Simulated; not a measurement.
# BeTe, r2SCAN: a self-consistent calculation at fixed positions

Program: an electronic-structure code (development build), plane waves with its own PAW datasets. The cell matches entry 9008838 of the Crystallography Open Database, at 0.998 times its volume per atom.

## Input

Lengths are in Å, energies in eV and positions fractional. Keys for the starting density, mixing and convergence are left out.

```yaml
crystal:
  lattice:
    - [0.0, 2.767924, 2.767924]
    - [2.767924, 0.0, 2.767924]
    - [2.767924, 2.767924, 0.0]
  atoms:
    - { symbol: Be, position: [0.0, 0.0, 0.0] }
    - { symbol: Te, position: [0.25, 0.25, 0.25] }
kpoints:
  mp_grid: { grid: [6, 6, 6], shift: [0.0, 0.0, 0.0] }
magnetization:
  spin_polarized: false
scf:
  occupations: { method: gaussian, width: 0.0886 }
  lower_state_search: "off"
hamiltonian:
  pseudopotentials: { kind: paw }
  xc: r2scan
basis:
  ecutwfc: 500
```

## Result

- Free energy: -7089.0467 eV per cell, -3544.5234 eV per atom (its zero depends on the PAW datasets)
- Energy extrapolated to zero smearing: -7089.0467 eV per cell
- Valence electrons: 18
- k-points at the start of the run: 16
- Spin: not polarised

Electrons near each atom are the smooth valence density's integral over a sphere (radii in Å: Be 1.31, Te 1.40). The spheres may overlap, only waves up to 11 Å⁻¹ are summed, and the values aren't ionic charges.

| Atom | Electrons |
|---|---|
| Be 1 | 2.03 |
| Te 2 | 14.36 |

Long-wave Fourier components of the smooth valence density, as its integral over the cell times exp(-iG·r), in electrons:

| h k l | d, Å | Re | Im |
|---|---|---|---|
| 0 0 1 | 3.196 | 0.66 | -9.95 |
| 0 1 0 | 3.196 | 0.66 | -9.95 |
| 1 0 0 | 3.196 | 0.66 | -9.95 |
| 1 1 1 | 3.196 | 0.66 | 9.95 |
| 0 1 1 | 2.768 | -8.32 | 0.00 |
| 1 0 1 | 2.768 | -8.32 | 0.00 |
| 1 1 0 | 2.768 | -8.32 | 0.00 |
| 0 1 -1 | 1.957 | 5.80 | 0.00 |
| 1 0 -1 | 1.957 | 5.80 | 0.00 |
| 1 1 2 | 1.957 | 5.80 | 0.00 |
| 1 2 1 | 1.957 | 5.80 | 0.00 |
| 1 -1 0 | 1.957 | 5.80 | 0.00 |
| 2 1 1 | 1.957 | 5.80 | 0.00 |
| 0 1 2 | 1.669 | -0.11 | 4.52 |

This state isn't known to be the ground state.
